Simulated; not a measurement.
# Ge2Ru2Yb, r2SCAN: a self-consistent calculation at fixed positions

Program: an electronic-structure code (development build), plane waves with its own PAW datasets. The cell is strained, with displaced atoms. It was generated, and needn't be a real material.

## Input

Lengths are in Å, energies in eV and positions fractional. Keys for the starting density, mixing and convergence are left out.

```yaml
crystal:
  lattice:
    - [0.053155, 4.122141, 0.007698]
    - [4.210711, 0.053155, -0.139753]
    - [2.294247, 2.078708, -4.958447]
  atoms:
    - { symbol: Ge, position: [0.396778, 0.40333, 0.251987], spin: 0.0 }
    - { symbol: Ge, position: [0.653001, 0.625313, 0.714396], spin: 0.0 }
    - { symbol: Ru, position: [0.695651, 0.279991, 0.531038], spin: 2.0 }
    - { symbol: Ru, position: [0.174646, 0.78687, 0.524859], spin: 2.0 }
    - { symbol: Yb, position: [0.03082, 0.990313, 0.012839], spin: 1.0 }
kpoints:
  mp_grid: { grid: [5, 5, 4], shift: [0.0, 0.5, 0.0] }
magnetization:
  spin_polarized: true
scf:
  occupations: { method: gaussian, width: 0.0651 }
hamiltonian:
  pseudopotentials: { kind: paw }
  xc: r2scan
basis:
  ecutwfc: 500
```

## Result

- Free energy: -34193.4273 eV per cell, -6838.6855 eV per atom (its zero depends on the PAW datasets)
- Energy extrapolated to zero smearing: -34193.4232 eV per cell
- Valence electrons: 84
- k-points at the start of the run: 51
- Spin: collinear
- Total spin moment of the cell: about 0.2 μB

Electrons near each atom are the smooth valence density's integral over a sphere (radii in Å: Ge 1.40, Ru 1.40, Yb 1.40). The spheres may overlap, only waves up to 11 Å⁻¹ are summed, and the values aren't ionic charges. The spin moments are the program's own, from other spheres that don't overlap.

| Atom | Electrons | Spin moment, μB |
|---|---|---|
| Ge 1 | 13.49 | 0.00 |
| Ge 2 | 14.48 | 0.00 |
| Ru 3 | 15.69 | 0.00 |
| Ru 4 | 15.76 | 0.01 |
| Yb 5 | 22.06 | 0.17 |

Long-wave Fourier components of the smooth valence density, as its integral over the cell times exp(-iG·r), in electrons:

| h k l | d, Å | Re | Im |
|---|---|---|---|
| 0 0 1 | 4.884 | -8.51 | 2.68 |
| 0 1 1 | 3.957 | 6.69 | -0.52 |
| 1 0 0 | 3.804 | 4.69 | -0.66 |
| 1 0 1 | 3.790 | 2.08 | -4.80 |
| 0 1 0 | 3.771 | 2.30 | 2.55 |
| 1 1 1 | 2.981 | 15.5 | -6.61 |
| 1 -1 0 | 2.905 | 19.2 | -16.4 |
| 0 1 2 | 2.661 | 30.9 | 0.58 |
| 1 1 2 | 2.595 | 25.5 | -6.69 |
| 1 0 -1 | 2.561 | 27.6 | -5.75 |
| 1 -1 -1 | 2.553 | 22.1 | 9.85 |
| 1 0 2 | 2.549 | 30.3 | -4.21 |
| 1 1 0 | 2.497 | 31.1 | 0.93 |
| 0 1 -1 | 2.495 | 26.1 | -0.36 |

This state isn't known to be the ground state.
